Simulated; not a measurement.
# Si2Ag2Ba, a composed functional: a self-consistent calculation at fixed positions

Program: an electronic-structure code (development build), plane waves with its own PAW datasets. The cell is a known structure type with other elements put in, then strained and with its atoms displaced. It was generated, and needn't be a real material.

## Input

Lengths are in Å, energies in eV and positions fractional. Keys for the starting density, mixing and convergence are left out.

```yaml
crystal:
  lattice:
    - [0.038794, 4.595356, -0.029665]
    - [4.65711, 0.038794, -0.022353]
    - [2.374039, 2.351695, -5.250625]
  atoms:
    - { symbol: Si, position: [0.37938, 0.374041, 0.246621] }
    - { symbol: Si, position: [0.622964, 0.628261, 0.755134] }
    - { symbol: Ag, position: [0.764532, 0.269179, 0.48813] }
    - { symbol: Ag, position: [0.241473, 0.748739, 0.497987] }
    - { symbol: Ba, position: [0.997383, 0.012043, 0.987425] }
kpoints:
  mp_grid: { grid: [4, 4, 4], shift: [0.5, 0.5, 0.5] }
magnetization:
  spin_polarized: false
scf:
  occupations: { method: fermi_dirac }
  lower_state_search: "off"
hamiltonian:
  pseudopotentials: { kind: paw }
  xc: { exchange: pbe, correlation: pbe }
basis:
  ecutwfc: 420
```

## Result

- Free energy: -22403.5149 eV per cell, -4480.7030 eV per atom (its zero depends on the PAW datasets)
- Energy extrapolated to zero smearing: -22403.4784 eV per cell
- Valence electrons: 56
- k-points at the start of the run: 32
- Spin: not polarised

Electrons near each atom are the smooth valence density's integral over a sphere (radii in Å: Si 1.40, Ag 1.40, Ba 1.40). The spheres may overlap, only waves up to 11 Å⁻¹ are summed, and the values aren't ionic charges.

| Atom | Electrons |
|---|---|
| Si 1 | 3.21 |
| Si 2 | 3.18 |
| Ag 3 | 18.13 |
| Ag 4 | 18.13 |
| Ba 5 | 7.40 |

Long-wave Fourier components of the smooth valence density, as its integral over the cell times exp(-iG·r), in electrons:

| h k l | d, Å | Re | Im |
|---|---|---|---|
| 0 0 1 | 5.224 | -25.9 | -0.90 |
| 0 1 1 | 4.269 | 3.45 | 0.05 |
| 0 1 0 | 4.238 | 0.60 | -0.29 |
| 1 0 1 | 4.226 | 1.23 | 0.54 |
| 1 0 0 | 4.186 | 4.66 | 0.07 |
| 1 1 1 | 3.298 | -20.1 | 0.87 |
| 1 -1 0 | 3.244 | -20.2 | -0.65 |
| 1 1 2 | 2.809 | 27.0 | 0.58 |
| 0 1 2 | 2.802 | 3.99 | 0.22 |
| 1 0 2 | 2.793 | 4.26 | 0.51 |
| 0 1 -1 | 2.776 | 6.24 | -0.67 |
| 1 1 0 | 2.769 | 26.3 | -1.93 |
| 1 -1 1 | 2.759 | 26.4 | 2.40 |
| 1 0 -1 | 2.758 | 1.46 | -0.03 |

This state isn't known to be the ground state.
